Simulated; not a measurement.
# KO2Cr, HSE06: a self-consistent calculation at fixed positions

Program: an electronic-structure code (development build), plane waves with its own PAW datasets. The cell matches entry 1534559 of the Crystallography Open Database, at 1.013 times its volume per atom.

## Input

Lengths are in Å, energies in eV and positions fractional. Keys for the starting density, mixing and convergence are left out.

```yaml
crystal:
  lattice:
    - [1.52870326, 0.88260086, 5.98986495]
    - [-1.52870326, 0.88260086, 5.98986495]
    - [0.0, -1.76520172, 5.98986495]
  atoms:
    - { symbol: K, position: [0.0, 0.0, 0.0] }
    - { symbol: O, position: [0.2241, 0.2241, 0.2241] }
    - { symbol: O, position: [0.7759, 0.7759, 0.7759] }
    - { symbol: Cr, position: [0.5, 0.5, 0.5], spin: 3.0 }
kpoints:
  mp_grid: { grid: [4, 4, 4], shift: [0, 0, 0] }
magnetization:
  spin_polarized: true
scf:
  occupations: { method: fermi_dirac, width: 0.0201 }
hamiltonian:
  pseudopotentials: { kind: paw }
  xc: hse06
basis:
  ecutwfc: 420
```

## Result

The hybrid ran on the mesh above. Its free energy and density were then corrected to a 7×7×7 mesh, by adding the change that a PBE run showed between the two meshes.

- Free energy: -6052.7466 eV per cell, -1513.1866 eV per atom (its zero depends on the PAW datasets)
- Valence electrons: 35
- k-points at the start of the run: 13
- Spin: collinear
- Total spin moment of the cell: about 3.0 μB

Electrons near each atom are the smooth valence density's integral over a sphere (radii in Å: K 1.40, O 0.95, Cr 1.40). The spheres may overlap, only waves up to 11 Å⁻¹ are summed, and the values aren't ionic charges. The spin moments are the program's own, from other spheres that don't overlap.

| Atom | Electrons | Spin moment, μB |
|---|---|---|
| K 1 | 7.98 | 0.00 |
| O 2 | 5.75 | 0.00 |
| O 3 | 5.75 | 0.00 |
| Cr 4 | 13.72 | 2.54 |

Long-wave Fourier components of the smooth valence density, as its integral over the cell times exp(-iG·r), in electrons:

| h k l | d, Å | Re | Im |
|---|---|---|---|
| 1 1 1 | 5.990 | -10.2 | 0.00 |
| 2 2 2 | 2.995 | 9.05 | 0.00 |
| 0 0 1 | 2.619 | -2.68 | 0.00 |
| 0 1 0 | 2.619 | -2.68 | 0.00 |
| 1 0 0 | 2.619 | -2.68 | 0.00 |
| 1 1 0 | 2.540 | 4.87 | 0.00 |
| 0 1 1 | 2.540 | 4.87 | 0.00 |
| 1 0 1 | 2.540 | 4.87 | 0.00 |
| 1 1 2 | 2.281 | 17.0 | 0.00 |
| 1 2 1 | 2.281 | 17.0 | 0.00 |
| 2 1 1 | 2.281 | 17.0 | 0.00 |
| 1 2 2 | 2.132 | 0.99 | 0.00 |
| 2 1 2 | 2.132 | 0.99 | 0.00 |
| 2 2 1 | 2.132 | 0.99 | 0.00 |

This state isn't known to be the ground state. A hybrid can settle in a wrong state on a partly filled d or f shell, so these values are doubtful.
